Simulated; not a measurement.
# Hg2La2Cs2Se6, r2SCAN: a self-consistent calculation at fixed positions

Program: an electronic-structure code (development build), plane waves with its own PAW datasets. The cell is strained, with displaced atoms. It was generated, and needn't be a real material.

## Input

Lengths are in Å, energies in eV and positions fractional. Keys for the starting density, mixing and convergence are left out.

```yaml
crystal:
  lattice:
    - [4.400423, -0.040369, 0.000387]
    - [2.272358, -7.901653, -0.047005]
    - [-0.001004, -0.068453, -11.500748]
  atoms:
    - { symbol: Hg, position: [0.475003, 0.090528, 0.735534] }
    - { symbol: Hg, position: [0.514364, 0.91668, 0.256251] }
    - { symbol: La, position: [0.979265, 0.990821, 0.998882] }
    - { symbol: La, position: [0.007509, 0.015039, 0.4993] }
    - { symbol: Cs, position: [0.743941, 0.51343, 0.732229] }
    - { symbol: Cs, position: [0.224243, 0.500112, 0.255472] }
    - { symbol: Se, position: [0.338383, 0.261012, 0.953364] }
    - { symbol: Se, position: [0.59256, 0.752379, 0.454014] }
    - { symbol: Se, position: [0.658161, 0.737093, 0.064769] }
    - { symbol: Se, position: [0.348135, 0.26975, 0.554116] }
    - { symbol: Se, position: [0.046158, 0.858649, 0.747332] }
    - { symbol: Se, position: [0.92279, 0.14437, 0.237955] }
kpoints:
  mp_grid: { grid: [4, 3, 2], shift: [0.0, 0.0, 0.0] }
magnetization:
  spin_polarized: false
scf:
  occupations: { method: fermi_dirac }
  lower_state_search: "off"
hamiltonian:
  pseudopotentials: { kind: paw }
  xc: r2scan
basis:
  ecutwfc: 500
```

## Result

- Free energy: -84443.1672 eV per cell, -7036.9306 eV per atom (its zero depends on the PAW datasets)
- Energy extrapolated to zero smearing: -84443.1672 eV per cell
- Valence electrons: 176
- k-points at the start of the run: 14
- Spin: not polarised

Electrons near each atom are the smooth valence density's integral over a sphere (radii in Å: Hg 1.40, La 1.40, Cs 1.40, Se 1.40). The spheres may overlap, only waves up to 11 Å⁻¹ are summed, and the values aren't ionic charges.

| Atom | Electrons |
|---|---|
| Hg 1 | 18.60 |
| Hg 2 | 18.60 |
| La 3 | 8.11 |
| La 4 | 8.13 |
| Cs 5 | 6.69 |
| Cs 6 | 6.69 |
| Se 7 | 14.96 |
| Se 8 | 15.07 |
| Se 9 | 15.07 |
| Se 10 | 15.12 |
| Se 11 | 15.04 |
| Se 12 | 15.03 |

Long-wave Fourier components of the smooth valence density, as its integral over the cell times exp(-iG·r), in electrons:

| h k l | d, Å | Re | Im |
|---|---|---|---|
| 0 0 1 | 11.500 | -3.12 | -0.96 |
| 0 1 0 | 7.880 | 49.8 | -0.51 |
| 0 1 1 | 6.537 | 13.1 | -0.95 |
| 0 1 -1 | 6.465 | -15.1 | 0.33 |
| 0 0 2 | 5.750 | -14.5 | -8.87 |
| 0 1 2 | 4.672 | -24.4 | -1.74 |
| 0 1 -2 | 4.619 | -20.7 | -0.75 |
| 1 1 0 | 4.258 | -32.4 | -0.44 |
| 1 0 0 | 4.218 | -26.3 | -1.74 |
| 1 1 1 | 3.997 | -27.6 | 2.75 |
| 1 1 -1 | 3.989 | 25.7 | 4.17 |
| 1 0 -1 | 3.964 | -10.1 | 2.28 |
| 1 0 1 | 3.955 | 23.8 | 5.54 |
| 0 2 0 | 3.940 | -21.5 | 1.49 |

This state isn't known to be the ground state.
